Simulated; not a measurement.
# K2Sn2As2, a composed functional: a self-consistent calculation at fixed positions

Program: an electronic-structure code (development build), plane waves with its own PAW datasets. The cell is a slab in vacuum. It was generated, and needn't be a real material.

## Input

Lengths are in Å, energies in eV and positions fractional. Keys for the starting density, mixing and convergence are left out.

```yaml
crystal:
  lattice:
    - [4.104825, 0.0, 0.0]
    - [-1.957703, 3.64945, 0.0]
    - [0.0, 0.0, 22.52835]
  atoms:
    - { symbol: K, position: [0.321604, 0.685258, 0.344691] }
    - { symbol: K, position: [0.650728, 0.322184, 0.06007] }
    - { symbol: Sn, position: [0.837064, 0.985131, 0.517781] }
    - { symbol: Sn, position: [0.987622, 0.977125, 0.223065] }
    - { symbol: As, position: [0.306562, 0.692526, 0.160005] }
    - { symbol: As, position: [0.604089, 0.327319, 0.454756] }
kpoints:
  mp_grid: { grid: [5, 5, 1], shift: [0.0, 0.0, 0.0] }
magnetization:
  spin_polarized: false
scf:
  occupations: { method: fermi_dirac }
  lower_state_search: "off"
hamiltonian:
  pseudopotentials: { kind: paw }
  xc: { exchange: r2scan, correlation: pbesol }
basis:
  ecutwfc: 500
```

## Result

- Free energy: -24928.7894 eV per cell, -4154.7982 eV per atom (its zero depends on the PAW datasets)
- Energy extrapolated to zero smearing: -24928.7425 eV per cell
- Valence electrons: 76
- k-points at the start of the run: 13
- Spin: not polarised

Electrons near each atom are the smooth valence density's integral over a sphere (radii in Å: K 1.40, Sn 1.40, As 1.40). The spheres may overlap, only waves up to 11 Å⁻¹ are summed, and the values aren't ionic charges.

| Atom | Electrons |
|---|---|
| K 1 | 7.84 |
| K 2 | 7.84 |
| Sn 3 | 12.13 |
| Sn 4 | 12.16 |
| As 5 | 14.09 |
| As 6 | 14.08 |

Long-wave Fourier components of the smooth valence density, as the integral over the cell of the density times exp(-iG·r), in electrons:

| h k l | d, Å | Re | Im |
|---|---|---|---|
| 0 0 1 | 22.528 | -14.5 | -39.4 |
| 0 0 2 | 11.264 | 9.46 | -10.7 |
| 0 0 3 | 7.509 | -30.1 | -6.03 |
| 0 0 4 | 5.632 | 11.6 | 12.3 |
| 0 0 5 | 4.506 | -2.23 | -1.66 |
| 0 0 6 | 3.755 | 13.3 | -6.73 |
| 0 1 0 | 3.649 | 4.58 | 2.95 |
| 1 0 0 | 3.617 | -4.54 | 4.44 |
| 0 1 1 | 3.603 | 3.93 | 6.37 |
| 0 1 -1 | 3.603 | -15.7 | 7.22 |
| 1 0 1 | 3.571 | -8.36 | -12.2 |
| 1 0 -1 | 3.571 | 11.2 | -13.2 |
| 1 -1 0 | 3.538 | -1.96 | 2.44 |
| 1 -1 1 | 3.495 | -3.69 | 3.30 |

This state isn't known to be the ground state.
